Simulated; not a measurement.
# ZnF6Sn, r2SCAN: a self-consistent calculation at fixed positions

Program: an electronic-structure code (development build), plane waves with its own PAW datasets. The cell is a slab in vacuum. It was generated, and needn't be a real material.

## Input

Lengths are in Å, energies in eV and positions fractional. Keys for the starting density, mixing and convergence are left out.

```yaml
crystal:
  lattice:
    - [5.464591, 0.0, 0.0]
    - [-2.617554, 4.605581, 0.0]
    - [0.0, 0.0, 15.556037]
  atoms:
    - { symbol: Zn, position: [0.719366, 0.206978, 0.22743] }
    - { symbol: F, position: [0.337458, 0.320699, 0.087648] }
    - { symbol: F, position: [0.390843, 0.836028, 0.13883] }
    - { symbol: F, position: [0.483123, 0.488484, 0.24802] }
    - { symbol: F, position: [0.838907, 0.468121, 0.094755] }
    - { symbol: F, position: [0.78606, 0.939125, 0.035359] }
    - { symbol: F, position: [0.942423, 0.915134, 0.206835] }
    - { symbol: Sn, position: [0.069374, 0.868333, 0.087879] }
kpoints:
  mp_grid: { grid: [4, 4, 1], shift: [0.5, 0.5, 0.0] }
magnetization:
  spin_polarized: false
scf:
  occupations: { method: fermi_dirac }
  lower_state_search: "off"
hamiltonian:
  pseudopotentials: { kind: paw }
  xc: r2scan
basis:
  ecutwfc: 500
```

## Result

- Free energy: -14219.6311 eV per cell, -1777.4539 eV per atom (its zero depends on the PAW datasets)
- Energy extrapolated to zero smearing: -14219.6301 eV per cell
- Valence electrons: 68
- k-points at the start of the run: 8
- Spin: not polarised

Electrons near each atom are the smooth valence density's integral over a sphere (radii in Å: Zn 1.40, F 0.96, Sn 1.40). The spheres may overlap, only waves up to 11 Å⁻¹ are summed, and the values aren't ionic charges.

| Atom | Electrons |
|---|---|
| Zn 1 | 10.35 |
| F 2 | 6.65 |
| F 3 | 6.69 |
| F 4 | 6.56 |
| F 5 | 6.76 |
| F 6 | 6.71 |
| F 7 | 6.70 |
| Sn 8 | 12.65 |

Long-wave Fourier components of the smooth valence density, as the integral over the cell of the density times exp(-iG·r), in electrons:

| h k l | d, Å | Re | Im |
|---|---|---|---|
| 0 0 1 | 15.556 | 38.1 | -46.8 |
| 0 0 2 | 7.778 | -7.08 | -39.9 |
| 0 0 3 | 5.185 | -12.6 | -10.9 |
| 1 0 0 | 4.751 | 3.52 | 8.94 |
| 1 -1 0 | 4.648 | 6.26 | -7.83 |
| 0 1 0 | 4.606 | 8.76 | 1.71 |
| 1 0 1 | 4.544 | 14.3 | 2.65 |
| 1 0 -1 | 4.544 | 0.33 | 0.67 |
| 1 -1 1 | 4.454 | -0.82 | -8.09 |
| 1 -1 -1 | 4.454 | 10.0 | -4.27 |
| 0 1 1 | 4.416 | 6.34 | 1.74 |
| 0 1 -1 | 4.416 | 9.57 | 9.43 |
| 1 0 2 | 4.054 | 7.64 | -12.3 |
| 1 0 -2 | 4.054 | 9.86 | 0.22 |

This state isn't known to be the ground state.
